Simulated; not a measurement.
# BaY2OsO5, HSE06: a self-consistent calculation at fixed positions

Program: an electronic-structure code (development build), plane waves with its own PAW datasets. The cell is a known structure type with other elements put in, then strained and with its atoms displaced. It was generated, and needn't be a real material.

## Input

Lengths are in Å, energies in eV and positions fractional. Keys for the starting density, mixing and convergence are left out.

```yaml
crystal:
  lattice:
    - [0.038346, 5.810661, 0.016124]
    - [3.794165, 0.025034, 0.042829]
    - [1.851785, 2.902002, -5.732516]
  atoms:
    - { symbol: Ba, position: [0.503937, 0.009157, 0.994639] }
    - { symbol: "Y", position: [0.203892, 0.193596, 0.596922] }
    - { symbol: "Y", position: [0.79987, 0.804394, 0.401009] }
    - { symbol: Os, position: [0.998934, 0.506553, 0.997489] }
    - { symbol: O, position: [0.389725, 0.653027, 0.702712] }
    - { symbol: O, position: [0.909619, 0.646675, 0.709411] }
    - { symbol: O, position: [0.60657, 0.348104, 0.303086] }
    - { symbol: O, position: [0.093292, 0.353376, 0.296314] }
    - { symbol: O, position: [0.008697, 0.007027, 0.991778] }
kpoints:
  mp_grid: { grid: [2, 3, 2], shift: [0, 0, 0] }
magnetization:
  spin_polarized: false
scf:
  occupations: { method: fermi_dirac }
hamiltonian:
  pseudopotentials: { kind: paw }
  xc: hse06
basis:
  ecutwfc: 420
```

## Result

The hybrid ran on the mesh above. Its free energy and density were then corrected to a 4×5×3 mesh, by adding the change that a PBE run showed between the two meshes.

- Free energy: -27887.9682 eV per cell, -3098.6631 eV per atom (its zero depends on the PAW datasets)
- Valence electrons: 78
- k-points at the start of the run: 8
- Spin: not polarised

Electrons near each atom are the smooth valence density's integral over a sphere (radii in Å: Ba 1.40, Y 1.40, Os 1.40, O 0.95). The spheres may overlap, only waves up to 11 Å⁻¹ are summed, and the values aren't ionic charges.

| Atom | Electrons |
|---|---|
| Ba 1 | 7.37 |
| Y 2 | 8.99 |
| Y 3 | 8.93 |
| Os 4 | 15.46 |
| O 5 | 5.70 |
| O 6 | 5.71 |
| O 7 | 5.70 |
| O 8 | 5.69 |
| O 9 | 6.00 |

Long-wave Fourier components of the smooth valence density, as its integral over the cell times exp(-iG·r), in electrons:

| h k l | d, Å | Re | Im |
|---|---|---|---|
| 0 0 1 | 5.761 | 5.76 | 0.77 |
| 1 0 0 | 5.199 | 17.5 | -0.30 |
| 1 0 1 | 5.177 | 17.9 | 0.36 |
| 0 1 0 | 3.627 | -8.66 | -0.02 |
| 0 1 1 | 3.579 | -9.83 | 0.51 |
| 1 0 -1 | 3.212 | 0.99 | -0.25 |
| 1 0 2 | 3.196 | -0.19 | 0.55 |
| 1 1 1 | 3.196 | 1.59 | 0.17 |
| 1 -1 0 | 3.157 | 1.33 | -0.84 |
| 2 0 1 | 2.905 | 8.79 | 0.05 |
| 0 0 2 | 2.880 | 5.00 | 1.52 |
| 1 1 0 | 2.821 | -14.9 | 0.28 |
| 1 -1 1 | 2.787 | -14.2 | -0.67 |
| 1 1 2 | 2.769 | -14.6 | -0.12 |

This state isn't known to be the ground state.
